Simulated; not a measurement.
# Gd2Ga4Te2Pr2, r2SCAN: a self-consistent calculation at fixed positions

Program: an electronic-structure code (development build), plane waves with its own PAW datasets. The cell is a stack of two films. It was generated, and needn't be a real material.

## Input

Lengths are in Å, energies in eV and positions fractional. Keys for the starting density, mixing and convergence are left out.

```yaml
crystal:
  lattice:
    - [4.450466, 0.003248, 0.059914]
    - [0.00328, 4.45683, -0.066779]
    - [0.192637, -0.212587, 14.252658]
  atoms:
    - { symbol: Gd, position: [0.473188, 0.332683, 0.223093] }
    - { symbol: Gd, position: [0.549039, 0.83378, 0.453143] }
    - { symbol: Ga, position: [0.977294, 0.828, 0.125988] }
    - { symbol: Ga, position: [0.971041, 0.341902, 0.382936] }
    - { symbol: Ga, position: [0.039544, 0.304536, 0.033891] }
    - { symbol: Ga, position: [0.965872, 0.796406, 0.313166] }
    - { symbol: Te, position: [0.551967, 0.120986, 0.609101] }
    - { symbol: Te, position: [0.078722, 0.717395, 0.880525] }
    - { symbol: Pr, position: [0.1613, 0.68199, 0.626696] }
    - { symbol: Pr, position: [0.634471, 0.083555, 0.841059] }
kpoints:
  mp_grid: { grid: [4, 4, 2], shift: [0.0, 0.0, 0.5] }
magnetization:
  spin_polarized: false
scf:
  occupations: { method: fermi_dirac, width: 0.0107 }
  lower_state_search: standard
hamiltonian:
  pseudopotentials: { kind: paw }
  xc: r2scan
basis:
  ecutwfc: 500
```

## Result

- Free energy: -61725.0393 eV per cell, -6172.5039 eV per atom (its zero depends on the PAW datasets)
- Energy extrapolated to zero smearing: -61725.0306 eV per cell
- Valence electrons: 146
- k-points at the start of the run: 16
- Spin: not polarised

Electrons near each atom are the smooth valence density's integral over a sphere (radii in Å: Gd 1.40, Ga 1.40, Te 1.40, Pr 1.40). The spheres may overlap, only waves up to 11 Å⁻¹ are summed, and the values aren't ionic charges.

| Atom | Electrons |
|---|---|
| Gd 1 | 15.75 |
| Gd 2 | 16.11 |
| Ga 3 | 11.94 |
| Ga 4 | 12.16 |
| Ga 5 | 11.89 |
| Ga 6 | 12.27 |
| Te 7 | 14.52 |
| Te 8 | 14.29 |
| Pr 9 | 10.57 |
| Pr 10 | 10.49 |

Long-wave Fourier components of the smooth valence density, as its integral over the cell times exp(-iG·r), in electrons:

| h k l | d, Å | Re | Im |
|---|---|---|---|
| 0 0 1 | 14.244 | -9.38 | -14.6 |
| 0 0 2 | 7.122 | 0.93 | 6.46 |
| 0 0 3 | 4.748 | -2.28 | 10.6 |
| 0 1 0 | 4.455 | 9.16 | 7.83 |
| 1 0 0 | 4.449 | 14.0 | 2.28 |
| 0 1 -1 | 4.289 | -1.94 | -16.2 |
| 1 0 1 | 4.280 | 30.5 | -18.2 |
| 0 1 1 | 4.216 | -11.4 | 4.41 |
| 1 0 -1 | 4.215 | 22.0 | 4.19 |
| 0 1 -2 | 3.829 | 15.8 | 5.96 |
| 1 0 2 | 3.820 | -3.38 | 12.3 |
| 1 0 -2 | 3.728 | 13.1 | -12.7 |
| 0 1 2 | 3.727 | -7.30 | 0.26 |
| 0 0 4 | 3.561 | -31.4 | -4.43 |

This state isn't known to be the ground state.
